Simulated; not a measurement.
# Ce2In2Pt4N2, PBE: a self-consistent calculation at fixed positions

Program: an electronic-structure code (development build), plane waves with its own PAW datasets. The cell is a known structure type with other elements put in, at an estimated volume. It was generated, and needn't be a real material.

## Input

Lengths are in Å, energies in eV and positions fractional. Keys for the starting density, mixing and convergence are left out.

```yaml
crystal:
  lattice:
    - [3.87103224, 0.0, 0.0]
    - [0.0, 3.87688427, 0.0]
    - [0.0, 0.0, 12.34227013]
  atoms:
    - { symbol: Ce, position: [0.25, 0.25, 0.09877] }
    - { symbol: Ce, position: [0.75, 0.75, 0.90123] }
    - { symbol: In, position: [0.25, 0.25, 0.60793] }
    - { symbol: In, position: [0.75, 0.75, 0.39207] }
    - { symbol: Pt, position: [0.25, 0.25, 0.4081] }
    - { symbol: Pt, position: [0.75, 0.75, 0.5919] }
    - { symbol: Pt, position: [0.25, 0.25, 0.7956] }
    - { symbol: Pt, position: [0.75, 0.75, 0.2044] }
    - { symbol: "N", position: [0.75, 0.25, 0.0] }
    - { symbol: "N", position: [0.25, 0.75, 0.0] }
kpoints:
  mp_grid: { grid: [5, 5, 2], shift: [0.5, 0.5, 0.5] }
magnetization:
  spin_polarized: false
scf:
  occupations: { method: fermi_dirac }
hamiltonian:
  pseudopotentials: { kind: paw }
  xc: pbe
basis:
  ecutwfc: 420
```

## Result

- Free energy: -75210.2536 eV per cell, -7521.0254 eV per atom (its zero depends on the PAW datasets)
- Energy extrapolated to zero smearing: -75210.2018 eV per cell
- Valence electrons: 132
- k-points at the start of the run: 9
- Spin: not polarised

Electrons near each atom are the smooth valence density's integral over a sphere (radii in Å: Ce 1.40, In 1.40, Pt 1.40, N 1.02). The spheres may overlap, only waves up to 11 Å⁻¹ are summed, and the values aren't ionic charges.

| Atom | Electrons |
|---|---|
| Ce 1 | 9.60 |
| Ce 2 | 9.60 |
| In 3 | 11.93 |
| In 4 | 11.93 |
| Pt 5 | 17.01 |
| Pt 6 | 17.01 |
| Pt 7 | 17.07 |
| Pt 8 | 17.07 |
| N 9 | 4.87 |
| N 10 | 4.87 |

Long-wave Fourier components of the smooth valence density, as its integral over the cell times exp(-iG·r), in electrons:

| h k l | d, Å | Re | Im |
|---|---|---|---|
| 0 0 1 | 12.342 | -10.7 | 0.00 |
| 0 0 2 | 6.171 | 6.23 | 0.00 |
| 0 0 3 | 4.114 | -3.48 | 0.00 |
| 0 1 1 | 3.699 | 14.6 | 0.00 |
| 0 1 -1 | 3.699 | -14.6 | 0.00 |
| 1 0 1 | 3.694 | 14.6 | 0.00 |
| 1 0 -1 | 3.694 | -14.6 | 0.00 |
| 0 1 2 | 3.283 | 8.37 | 0.00 |
| 0 1 -2 | 3.283 | -8.37 | 0.00 |
| 1 0 2 | 3.279 | 8.37 | 0.00 |
| 1 0 -2 | 3.279 | -8.37 | 0.00 |
| 0 0 4 | 3.086 | -20.0 | 0.00 |
| 0 1 3 | 2.821 | -28.9 | 0.00 |
| 0 1 -3 | 2.821 | 28.9 | 0.00 |

This state isn't known to be the ground state.
